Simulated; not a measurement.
# Cl6Y2, PBE: a self-consistent calculation at fixed positions

Program: an electronic-structure code (development build), plane waves with its own PAW datasets. The cell is strained, with displaced atoms. It was generated, and needn't be a real material.

## Input

Lengths are in Å, energies in eV and positions fractional. Keys for the starting density, mixing and convergence are left out.

```yaml
crystal:
  lattice:
    - [3.600695, 6.111833, -0.081681]
    - [3.615223, -6.120253, -0.000975]
    - [2.478396, 0.03783, -6.177698]
  atoms:
    - { symbol: Cl, position: [0.209422, 0.225232, 0.773258] }
    - { symbol: Cl, position: [0.847742, 0.819689, 0.211015] }
    - { symbol: "Y", position: [0.144722, 0.816567, 0.977232] }
    - { symbol: "Y", position: [0.824717, 0.137383, 0.02971] }
    - { symbol: Cl, position: [0.401564, 0.094439, 0.249105] }
    - { symbol: Cl, position: [0.910972, 0.626861, 0.739658] }
    - { symbol: Cl, position: [0.569042, 0.941733, 0.748101] }
    - { symbol: Cl, position: [0.064571, 0.416006, 0.23648] }
kpoints:
  mp_grid: { grid: [3, 3, 3], shift: [0.0, 0.5, 0.5] }
magnetization:
  spin_polarized: false
scf:
  occupations: { method: fermi_dirac, width: 0.0695 }
  lower_state_search: "off"
hamiltonian:
  pseudopotentials: { kind: paw }
  xc: pbe
basis:
  ecutwfc: 420
```

## Result

- Free energy: -14191.1411 eV per cell, -1773.8926 eV per atom (its zero depends on the PAW datasets)
- Energy extrapolated to zero smearing: -14191.1411 eV per cell
- Valence electrons: 64
- k-points at the start of the run: 14
- Spin: not polarised

Electrons near each atom are the smooth valence density's integral over a sphere (radii in Å: Cl 1.28, Y 1.40). The spheres may overlap, only waves up to 11 Å⁻¹ are summed, and the values aren't ionic charges.

| Atom | Electrons |
|---|---|
| Cl 1 | 6.23 |
| Cl 2 | 6.37 |
| Y 3 | 8.84 |
| Y 4 | 8.71 |
| Cl 5 | 6.16 |
| Cl 6 | 6.19 |
| Cl 7 | 6.20 |
| Cl 8 | 6.20 |

Long-wave Fourier components of the smooth valence density, as its integral over the cell times exp(-iG·r), in electrons:

| h k l | d, Å | Re | Im |
|---|---|---|---|
| 0 0 1 | 6.149 | 19.4 | -0.15 |
| 1 -1 0 | 6.116 | -6.58 | -2.62 |
| 0 1 0 | 5.871 | 13.5 | 0.82 |
| 1 0 0 | 5.836 | 14.0 | -0.31 |
| 1 0 1 | 5.215 | 10.6 | -1.94 |
| 0 1 1 | 5.190 | 4.86 | 0.71 |
| 1 -1 1 | 4.365 | -2.77 | 1.09 |
| 1 -1 -1 | 4.308 | -5.40 | 0.24 |
| 0 1 -1 | 3.681 | 10.1 | 1.27 |
| 1 0 -1 | 3.655 | 6.66 | 2.52 |
| 1 1 1 | 3.556 | 13.9 | 1.44 |
| 1 -2 0 | 3.489 | -12.9 | 1.55 |
| 2 -1 0 | 3.467 | -6.47 | -1.30 |
| 2 -1 1 | 3.335 | 11.7 | 3.80 |

This state isn't known to be the ground state.
